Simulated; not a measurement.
# B24C12, PBE: a self-consistent calculation at fixed positions

Program: an electronic-structure code (development build), plane waves with its own PAW datasets. The cell is a slab in vacuum. It was generated, and needn't be a real material.

## Input

Lengths are in Å, energies in eV and positions fractional. Keys for the starting density, mixing and convergence are left out.

```yaml
crystal:
  lattice:
    - [4.042435, 0.0, 0.0]
    - [0.009345, 2.888246, 0.0]
    - [0.0, 0.0, 25.807485]
  atoms:
    - { symbol: B, position: [0.492869, 0.227802, 0.029854] }
    - { symbol: B, position: [0.014482, 0.725885, 0.082467] }
    - { symbol: B, position: [0.500628, 0.222152, 0.139935] }
    - { symbol: B, position: [0.028156, 0.713572, 0.195797] }
    - { symbol: B, position: [0.52933, 0.186024, 0.250804] }
    - { symbol: B, position: [0.025474, 0.688175, 0.308608] }
    - { symbol: B, position: [0.516987, 0.17929, 0.362758] }
    - { symbol: B, position: [0.035448, 0.660444, 0.418876] }
    - { symbol: B, position: [0.562501, 0.173766, 0.474593] }
    - { symbol: B, position: [0.05042, 0.680649, 0.531824] }
    - { symbol: B, position: [0.554757, 0.145767, 0.589669] }
    - { symbol: B, position: [0.045714, 0.623863, 0.643344] }
    - { symbol: B, position: [0.00995, 0.230659, 0.02719] }
    - { symbol: B, position: [0.519968, 0.760481, 0.0852] }
    - { symbol: B, position: [0.007567, 0.220594, 0.138199] }
    - { symbol: B, position: [0.530958, 0.704631, 0.194923] }
    - { symbol: B, position: [0.032811, 0.205843, 0.249981] }
    - { symbol: B, position: [0.53534, 0.704077, 0.30994] }
    - { symbol: B, position: [0.045022, 0.181242, 0.363761] }
    - { symbol: B, position: [0.526835, 0.656487, 0.419365] }
    - { symbol: B, position: [0.057839, 0.169891, 0.476032] }
    - { symbol: B, position: [0.550925, 0.65463, 0.530093] }
    - { symbol: B, position: [0.060254, 0.137154, 0.587116] }
    - { symbol: B, position: [0.564108, 0.637677, 0.647064] }
    - { symbol: C, position: [0.24916, 0.733306, 0.02685] }
    - { symbol: C, position: [0.756036, 0.237412, 0.084935] }
    - { symbol: C, position: [0.253342, 0.729789, 0.139158] }
    - { symbol: C, position: [0.761383, 0.210571, 0.19707] }
    - { symbol: C, position: [0.287269, 0.716707, 0.25208] }
    - { symbol: C, position: [0.773859, 0.208741, 0.309189] }
    - { symbol: C, position: [0.295455, 0.713152, 0.364771] }
    - { symbol: C, position: [0.790082, 0.184068, 0.420504] }
    - { symbol: C, position: [0.301645, 0.666469, 0.47577] }
    - { symbol: C, position: [0.795514, 0.170077, 0.533728] }
    - { symbol: C, position: [0.310381, 0.665414, 0.587561] }
    - { symbol: C, position: [0.817012, 0.146546, 0.643907] }
kpoints:
  mp_grid: { grid: [5, 6, 1], shift: [0.5, 0.5, 0.0] }
magnetization:
  spin_polarized: false
scf:
  occupations: { method: fermi_dirac }
  lower_state_search: "off"
hamiltonian:
  pseudopotentials: { kind: paw }
  xc: pbe
basis:
  ecutwfc: 420
```

## Result

- Free energy: -6685.6244 eV per cell, -185.7118 eV per atom (its zero depends on the PAW datasets)
- Energy extrapolated to zero smearing: -6685.4379 eV per cell
- Valence electrons: 120
- k-points at the start of the run: 15
- Spin: not polarised

Electrons near each atom are the smooth valence density's integral over a sphere (radii in Å: B 1.15, C 1.06). The spheres may overlap, only waves up to 11 Å⁻¹ are summed, and the values aren't ionic charges.

| Atom | Electrons |
|---|---|
| B 1 | 3.19 |
| B 2 | 3.65 |
| B 3 | 3.66 |
| B 4 | 3.60 |
| B 5 | 3.72 |
| B 6 | 3.56 |
| B 7 | 3.81 |
| B 8 | 3.64 |
| B 9 | 3.68 |
| B 10 | 3.62 |
| B 11 | 3.62 |
| B 12 | 3.24 |
| B 13 | 3.18 |
| B 14 | 3.65 |
| B 15 | 3.66 |
| B 16 | 3.69 |
| B 17 | 3.57 |
| B 18 | 3.71 |
| B 19 | 3.65 |
| B 20 | 3.72 |
| B 21 | 3.60 |
| B 22 | 3.66 |
| B 23 | 3.66 |
| B 24 | 3.06 |
| C 25 | 4.16 |
| C 26 | 4.48 |
| C 27 | 4.46 |
| C 28 | 4.47 |
| C 29 | 4.40 |
| C 30 | 4.42 |
| C 31 | 4.57 |
| C 32 | 4.42 |
| C 33 | 4.45 |
| C 34 | 4.43 |
| C 35 | 4.42 |
| C 36 | 4.21 |

Long-wave Fourier components of the smooth valence density, as its integral over the cell times exp(-iG·r), in electrons:

| h k l | d, Å | Re | Im |
|---|---|---|---|
| 0 0 1 | 25.808 | -24.9 | -41.5 |
| 0 0 2 | 12.904 | 11.5 | -21.5 |
| 0 0 3 | 8.602 | 1.07 | -0.50 |
| 0 0 4 | 6.452 | -6.41 | -8.73 |
| 0 0 5 | 5.162 | 3.93 | -7.89 |
| 0 0 6 | 4.301 | 0.95 | -0.40 |
| 1 0 0 | 4.042 | -0.11 | -0.31 |
| 1 0 1 | 3.994 | -1.14 | -0.96 |
| 1 0 -1 | 3.994 | 1.59 | -3.25 |
| 1 0 2 | 3.858 | 1.53 | -3.47 |
| 1 0 -2 | 3.858 | -1.33 | -1.49 |
| 0 0 7 | 3.687 | -3.38 | -3.75 |
| 1 0 3 | 3.659 | 0.37 | -0.34 |
| 1 0 -3 | 3.659 | 0.91 | -0.21 |

This state isn't known to be the ground state.
